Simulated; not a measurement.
# Li6P2O8, PBE: a self-consistent calculation at fixed positions

Program: an electronic-structure code (development build), plane waves with its own PAW datasets. The cell is strained, with displaced atoms. It was generated, and needn't be a real material.

## Input

Lengths are in Å, energies in eV and positions fractional. Keys for the starting density, mixing and convergence are left out.

```yaml
crystal:
  lattice:
    - [6.186854, 0.008563, -0.091786]
    - [0.007337, 5.193959, -0.042629]
    - [-0.072879, -0.039504, 4.87021]
  atoms:
    - { symbol: Li, position: [0.24794, 0.322605, 0.979013] }
    - { symbol: Li, position: [0.245537, 0.666663, 0.481714] }
    - { symbol: Li, position: [0.748049, 0.333281, 0.981581] }
    - { symbol: Li, position: [0.748892, 0.698398, 0.481317] }
    - { symbol: Li, position: [0.502543, 0.846313, 0.997513] }
    - { symbol: Li, position: [0.021586, 0.15092, 0.503918] }
    - { symbol: P, position: [0.996938, 0.841948, 0.016878] }
    - { symbol: P, position: [0.507307, 0.16874, 0.493248] }
    - { symbol: O, position: [0.199467, 0.693884, 0.923539] }
    - { symbol: O, position: [0.303684, 0.316372, 0.403654] }
    - { symbol: O, position: [0.778573, 0.698603, 0.888608] }
    - { symbol: O, position: [0.718652, 0.333208, 0.397658] }
    - { symbol: O, position: [0.010961, 0.09847, 0.903898] }
    - { symbol: O, position: [0.504693, 0.892342, 0.37605] }
    - { symbol: O, position: [0.501773, 0.167847, 0.818827] }
    - { symbol: O, position: [0.004849, 0.827175, 0.302377] }
kpoints:
  mp_grid: { grid: [3, 4, 4], shift: [0.0, 0.5, 0.5] }
magnetization:
  spin_polarized: false
scf:
  occupations: { method: fermi_dirac }
  lower_state_search: "off"
hamiltonian:
  pseudopotentials: { kind: paw }
  xc: pbe
basis:
  ecutwfc: 420
```

## Result

- Free energy: -7295.9926 eV per cell, -455.9995 eV per atom (its zero depends on the PAW datasets)
- Energy extrapolated to zero smearing: -7295.9926 eV per cell
- Valence electrons: 76
- k-points at the start of the run: 24
- Spin: not polarised

Electrons near each atom are the smooth valence density's integral over a sphere (radii in Å: Li 1.40, P 1.39, O 0.95). The spheres may overlap, only waves up to 11 Å⁻¹ are summed, and the values aren't ionic charges.

| Atom | Electrons |
|---|---|
| Li 1 | 3.62 |
| Li 2 | 3.50 |
| Li 3 | 3.53 |
| Li 4 | 3.79 |
| Li 5 | 3.84 |
| Li 6 | 3.38 |
| P 7 | 10.69 |
| P 8 | 9.16 |
| O 9 | 5.92 |
| O 10 | 5.94 |
| O 11 | 5.83 |
| O 12 | 5.80 |
| O 13 | 6.04 |
| O 14 | 5.94 |
| O 15 | 5.90 |
| O 16 | 6.13 |

Long-wave Fourier components of the smooth valence density, as its integral over the cell times exp(-iG·r), in electrons:

| h k l | d, Å | Re | Im |
|---|---|---|---|
| 1 0 0 | 6.185 | -0.21 | 0.05 |
| 0 1 0 | 5.193 | 7.38 | 1.02 |
| 0 0 1 | 4.868 | 1.41 | -1.56 |
| 1 1 0 | 3.982 | -0.33 | 7.98 |
| 1 -1 0 | 3.972 | 1.37 | -9.01 |
| 1 0 -1 | 3.882 | 9.50 | -0.37 |
| 1 0 1 | 3.771 | 8.09 | -0.84 |
| 0 1 -1 | 3.581 | -0.94 | 6.56 |
| 0 1 1 | 3.523 | 4.19 | 6.99 |
| 1 1 -1 | 3.131 | 2.45 | 1.85 |
| 2 0 0 | 3.092 | 1.72 | -2.21 |
| 1 -1 -1 | 3.088 | 1.40 | -0.60 |
| 1 -1 1 | 3.068 | 1.28 | 0.45 |
| 1 1 1 | 3.035 | 2.68 | -1.51 |

This state isn't known to be the ground state.
